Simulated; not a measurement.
# Rb2PtI6, PBE: a self-consistent calculation at fixed positions

Program: an electronic-structure code (development build), plane waves with its own PAW datasets. The cell is a crystal's, with a point defect. It was generated, and needn't be a real material. It carries a charge of -1 e.

## Input

Lengths are in Å, energies in eV and positions fractional. Keys for the starting density, mixing and convergence are left out.

```yaml
crystal:
  lattice:
    - [0.00433, 5.7119, 5.813241]
    - [5.693614, -0.001882, 5.819453]
    - [5.690942, 5.71544, 0.00079]
  atoms:
    - { symbol: Rb, position: [0.237977, 0.25784, 0.251956] }
    - { symbol: Rb, position: [0.737495, 0.771397, 0.741217] }
    - { symbol: Pt, position: [0.251191, 0.22926, 0.760432] }
    - { symbol: I, position: [0.77623, 0.767261, 0.228436] }
    - { symbol: I, position: [0.773049, 0.227307, 0.244488] }
    - { symbol: I, position: [0.242004, 0.771692, 0.758681] }
    - { symbol: I, position: [0.227513, 0.760361, 0.229969] }
    - { symbol: I, position: [0.736396, 0.245888, 0.754775] }
    - { symbol: I, position: [0.009009, 0.994668, 0.995801] }
kpoints:
  mp_grid: { grid: [3, 3, 3], shift: [0.0, 0.5, 0.0] }
magnetization:
  spin_polarized: false
scf:
  occupations: { method: fermi_dirac, width: 0.1162 }
  lower_state_search: "off"
hamiltonian:
  pseudopotentials: { kind: paw }
  xc: pbe
total_charge: -1
basis:
  ecutwfc: 420
```

## Result

- Free energy: -64128.3881 eV per cell, -7125.3765 eV per atom (its zero depends on the PAW datasets)
- Energy extrapolated to zero smearing: -64128.3185 eV per cell
- Valence electrons: 139
- k-points at the start of the run: 14
- Spin: not polarised

Electrons near each atom are the smooth valence density's integral over a sphere (radii in Å: Rb 1.40, Pt 1.40, I 1.40). The spheres may overlap, only waves up to 11 Å⁻¹ are summed, and the values aren't ionic charges.

| Atom | Electrons |
|---|---|
| Rb 1 | 7.44 |
| Rb 2 | 7.44 |
| Pt 3 | 16.78 |
| I 4 | 15.22 |
| I 5 | 15.15 |
| I 6 | 15.18 |
| I 7 | 15.20 |
| I 8 | 15.12 |
| I 9 | 15.31 |

Long-wave Fourier components of the smooth valence density, as the integral over the cell of the density times exp(-iG·r), in electrons:

| h k l | d, Å | Re | Im |
|---|---|---|---|
| 0 1 0 | 6.631 | 24.8 | -0.85 |
| 1 1 1 | 6.629 | 22.1 | -1.15 |
| 0 0 1 | 6.627 | 21.1 | 1.85 |
| 1 0 0 | 6.622 | 20.9 | -2.22 |
| 1 1 0 | 5.816 | 28.7 | 3.28 |
| 1 0 1 | 5.715 | 31.1 | -9.64 |
| 0 1 1 | 5.690 | 31.2 | 4.25 |
| 0 1 -1 | 4.078 | -2.18 | 1.08 |
| 2 1 1 | 4.074 | -1.56 | -5.57 |
| 1 2 1 | 4.070 | -1.74 | 4.19 |
| 1 0 -1 | 4.065 | -2.10 | 5.00 |
| 1 1 2 | 4.033 | 0.32 | -2.52 |
| 1 -1 0 | 4.032 | 0.05 | -3.84 |
| 1 2 0 | 3.496 | 8.41 | 1.55 |

This state isn't known to be the ground state.
